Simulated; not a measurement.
# YLu3B, r2SCAN: a self-consistent calculation at fixed positions

Program: an electronic-structure code (development build), plane waves with its own PAW datasets. The cell is a known structure type with other elements put in, then strained and with its atoms displaced. It was generated, and needn't be a real material.

## Input

Lengths are in Å, energies in eV and positions fractional. Keys for the starting density, mixing and convergence are left out.

```yaml
crystal:
  lattice:
    - [4.66663, -0.001436, -0.018523]
    - [-0.001436, 4.670941, -0.035467]
    - [-0.018523, -0.035467, 4.652939]
  atoms:
    - { symbol: "Y", position: [0.982382, 0.013627, 0.996329] }
    - { symbol: Lu, position: [0.002306, 0.521925, 0.493449] }
    - { symbol: Lu, position: [0.508509, 0.999946, 0.506221] }
    - { symbol: Lu, position: [0.488744, 0.528924, 0.001297] }
    - { symbol: B, position: [0.473008, 0.489921, 0.497175] }
kpoints:
  mp_grid: { grid: [4, 4, 4], shift: [0.5, 0.5, 0.5] }
magnetization:
  spin_polarized: false
scf:
  occupations: { method: fermi_dirac }
  lower_state_search: "off"
hamiltonian:
  pseudopotentials: { kind: paw }
  xc: r2scan
basis:
  ecutwfc: 500
```

## Result

- Free energy: -48245.7855 eV per cell, -9649.1571 eV per atom (its zero depends on the PAW datasets)
- Energy extrapolated to zero smearing: -48245.6966 eV per cell
- Valence electrons: 89
- k-points at the start of the run: 32
- Spin: not polarised

Electrons near each atom are the smooth valence density's integral over a sphere (radii in Å: Y 1.40, Lu 1.40, B 1.15). The spheres may overlap, only waves up to 11 Å⁻¹ are summed, and the values aren't ionic charges.

| Atom | Electrons |
|---|---|
| Y 1 | 9.02 |
| Lu 2 | 23.21 |
| Lu 3 | 23.20 |
| Lu 4 | 23.20 |
| B 5 | 3.14 |

Long-wave Fourier components of the smooth valence density, as its integral over the cell times exp(-iG·r), in electrons:

| h k l | d, Å | Re | Im |
|---|---|---|---|
| 0 1 0 | 4.670 | -15.0 | 5.89 |
| 1 0 0 | 4.667 | -15.5 | -0.23 |
| 0 0 1 | 4.652 | -15.5 | -0.08 |
| 0 1 -1 | 3.321 | -10.6 | -1.35 |
| 1 0 -1 | 3.308 | -10.6 | 0.11 |
| 1 -1 0 | 3.302 | -11.1 | 4.59 |
| 1 1 0 | 3.300 | -10.5 | 2.27 |
| 1 0 1 | 3.282 | -10.7 | -2.17 |
| 0 1 1 | 3.271 | -10.3 | 2.15 |
| 1 1 -1 | 2.713 | 51.3 | -5.27 |
| 1 -1 1 | 2.699 | 50.6 | 5.85 |
| 1 -1 -1 | 2.686 | 50.7 | 5.87 |
| 1 1 1 | 2.671 | 50.9 | -5.26 |
| 0 2 0 | 2.335 | 46.7 | -9.63 |

This state isn't known to be the ground state.
